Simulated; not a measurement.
# B3KBa4N6, r2SCAN: a self-consistent calculation at fixed positions

Program: an electronic-structure code (development build), plane waves with its own PAW datasets. The cell is a known structure type with other elements put in, then strained and with its atoms displaced. It was generated, and needn't be a real material.

## Input

Lengths are in Å, energies in eV and positions fractional. Keys for the starting density, mixing and convergence are left out.

```yaml
crystal:
  lattice:
    - [-3.989205, 3.9706, 3.931711]
    - [4.028644, -3.976042, 3.976591]
    - [4.027783, 4.01462, -3.937152]
  atoms:
    - { symbol: B, position: [0.997645, 0.497622, 0.503412] }
    - { symbol: B, position: [0.495228, 0.995742, 0.497661] }
    - { symbol: B, position: [0.501219, 0.503829, 0.004623] }
    - { symbol: K, position: [0.999597, 0.000922, 0.999756] }
    - { symbol: Ba, position: [0.496392, 0.499347, 0.493804] }
    - { symbol: Ba, position: [0.498193, 0.999471, 0.99652] }
    - { symbol: Ba, position: [0.995239, 0.002612, 0.500127] }
    - { symbol: Ba, position: [0.000133, 0.501556, 0.001618] }
    - { symbol: "N", position: [0.002241, 0.333123, 0.332116] }
    - { symbol: "N", position: [0.335152, 0.002521, 0.335639] }
    - { symbol: "N", position: [0.999346, 0.669247, 0.668465] }
    - { symbol: "N", position: [0.66967, 0.997306, 0.670238] }
    - { symbol: "N", position: [0.332804, 0.332702, 0.003385] }
    - { symbol: "N", position: [0.669667, 0.674744, 0.002407] }
kpoints:
  mp_grid: { grid: [3, 3, 3], shift: [0.0, 0.0, 0.0] }
magnetization:
  spin_polarized: false
scf:
  occupations: { method: fermi_dirac }
  lower_state_search: "off"
hamiltonian:
  pseudopotentials: { kind: paw }
  xc: r2scan
basis:
  ecutwfc: 500
```

## Result

- Free energy: -28194.8207 eV per cell, -2013.9158 eV per atom (its zero depends on the PAW datasets)
- Energy extrapolated to zero smearing: -28194.8207 eV per cell
- Valence electrons: 88
- k-points at the start of the run: 14
- Spin: not polarised

Electrons near each atom are the smooth valence density's integral over a sphere (radii in Å: B 1.15, K 1.40, Ba 1.40, N 1.02). The spheres may overlap, only waves up to 11 Å⁻¹ are summed, and the values aren't ionic charges.

| Atom | Electrons |
|---|---|
| B 1 | 4.27 |
| B 2 | 4.38 |
| B 3 | 4.39 |
| K 4 | 8.02 |
| Ba 5 | 7.37 |
| Ba 6 | 7.37 |
| Ba 7 | 7.37 |
| Ba 8 | 7.37 |
| N 9 | 5.05 |
| N 10 | 5.12 |
| N 11 | 5.08 |
| N 12 | 5.05 |
| N 13 | 5.10 |
| N 14 | 5.08 |

Long-wave Fourier components of the smooth valence density, as its integral over the cell times exp(-iG·r), in electrons:

| h k l | d, Å | Re | Im |
|---|---|---|---|
| 0 0 1 | 5.699 | 5.28 | -0.30 |
| 0 1 0 | 5.671 | 5.46 | 0.14 |
| 1 -1 0 | 5.644 | 5.46 | 0.65 |
| 0 1 -1 | 5.623 | 5.57 | -0.40 |
| 1 0 -1 | 5.616 | 5.42 | -0.27 |
| 1 0 0 | 5.615 | 5.25 | 0.04 |
| 1 -1 -1 | 4.028 | 3.42 | 0.27 |
| 1 -1 1 | 3.993 | 3.51 | -0.52 |
| 1 1 -1 | 3.954 | 3.42 | 0.16 |
| 0 1 1 | 3.295 | -7.62 | 0.66 |
| 1 -2 0 | 3.275 | -7.18 | 0.17 |
| 1 0 -2 | 3.274 | -7.58 | 0.37 |
| 1 0 1 | 3.273 | -7.53 | 0.35 |
| 0 1 -2 | 3.266 | -7.37 | -0.34 |

This state isn't known to be the ground state.
